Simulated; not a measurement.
# WCs3F6, r2SCAN: a self-consistent calculation at fixed positions

Program: an electronic-structure code (development build), plane waves with its own PAW datasets. The cell is a known structure type with other elements put in, at an estimated volume. It was generated, and needn't be a real material.

## Input

Lengths are in Å, energies in eV and positions fractional. Keys for the starting density, mixing and convergence are left out.

```yaml
crystal:
  lattice:
    - [0.0, 4.690752, 4.690752]
    - [4.690752, 0.0, 4.690752]
    - [4.690752, 4.690752, 0.0]
  atoms:
    - { symbol: W, position: [0.0, 0.0, 0.0] }
    - { symbol: Cs, position: [0.25, 0.25, 0.25] }
    - { symbol: Cs, position: [0.75, 0.75, 0.75] }
    - { symbol: Cs, position: [0.5, 0.5, 0.5] }
    - { symbol: F, position: [0.7971, 0.2029, 0.2029] }
    - { symbol: F, position: [0.2029, 0.7971, 0.2029] }
    - { symbol: F, position: [0.2029, 0.7971, 0.7971] }
    - { symbol: F, position: [0.7971, 0.2029, 0.7971] }
    - { symbol: F, position: [0.2029, 0.2029, 0.7971] }
    - { symbol: F, position: [0.7971, 0.7971, 0.2029] }
kpoints:
  mp_grid: { grid: [4, 4, 4], shift: [0.0, 0.0, 0.0] }
magnetization:
  spin_polarized: false
scf:
  occupations: { method: fermi_dirac, width: 0.0154 }
  lower_state_search: "off"
hamiltonian:
  pseudopotentials: { kind: paw }
  xc: r2scan
basis:
  ecutwfc: 500
```

## Result

- Free energy: -32320.2191 eV per cell, -3232.0219 eV per atom (its zero depends on the PAW datasets)
- Energy extrapolated to zero smearing: -32320.2110 eV per cell
- Valence electrons: 83
- k-points at the start of the run: 8
- Spin: not polarised

Electrons near each atom are the smooth valence density's integral over a sphere (radii in Å: W 1.40, Cs 1.40, F 0.96). The spheres may overlap, only waves up to 11 Å⁻¹ are summed, and the values aren't ionic charges.

| Atom | Electrons |
|---|---|
| W 1 | 13.76 |
| Cs 2 | 6.68 |
| Cs 3 | 6.68 |
| Cs 4 | 6.76 |
| F 5 | 6.81 |
| F 6 | 6.81 |
| F 7 | 6.81 |
| F 8 | 6.81 |
| F 9 | 6.81 |
| F 10 | 6.81 |

Long-wave Fourier components of the smooth valence density, as its integral over the cell times exp(-iG·r), in electrons:

| h k l | d, Å | Re | Im |
|---|---|---|---|
| 0 0 1 | 5.416 | 16.4 | 0.00 |
| 0 1 0 | 5.416 | 16.4 | 0.00 |
| 1 0 0 | 5.416 | 16.4 | 0.00 |
| 1 1 1 | 5.416 | 16.4 | 0.00 |
| 0 1 1 | 4.691 | 20.0 | 0.00 |
| 1 0 1 | 4.691 | 20.0 | 0.00 |
| 1 1 0 | 4.691 | 20.0 | 0.00 |
| 1 2 1 | 3.317 | 11.2 | 0.00 |
| 2 1 1 | 3.317 | 11.2 | 0.00 |
| 0 1 -1 | 3.317 | 11.2 | 0.00 |
| 1 0 -1 | 3.317 | 11.2 | 0.00 |
| 1 1 2 | 3.317 | 11.2 | 0.00 |
| 1 -1 0 | 3.317 | 11.2 | 0.00 |
| 0 1 2 | 2.829 | 2.20 | 0.00 |

This state isn't known to be the ground state.
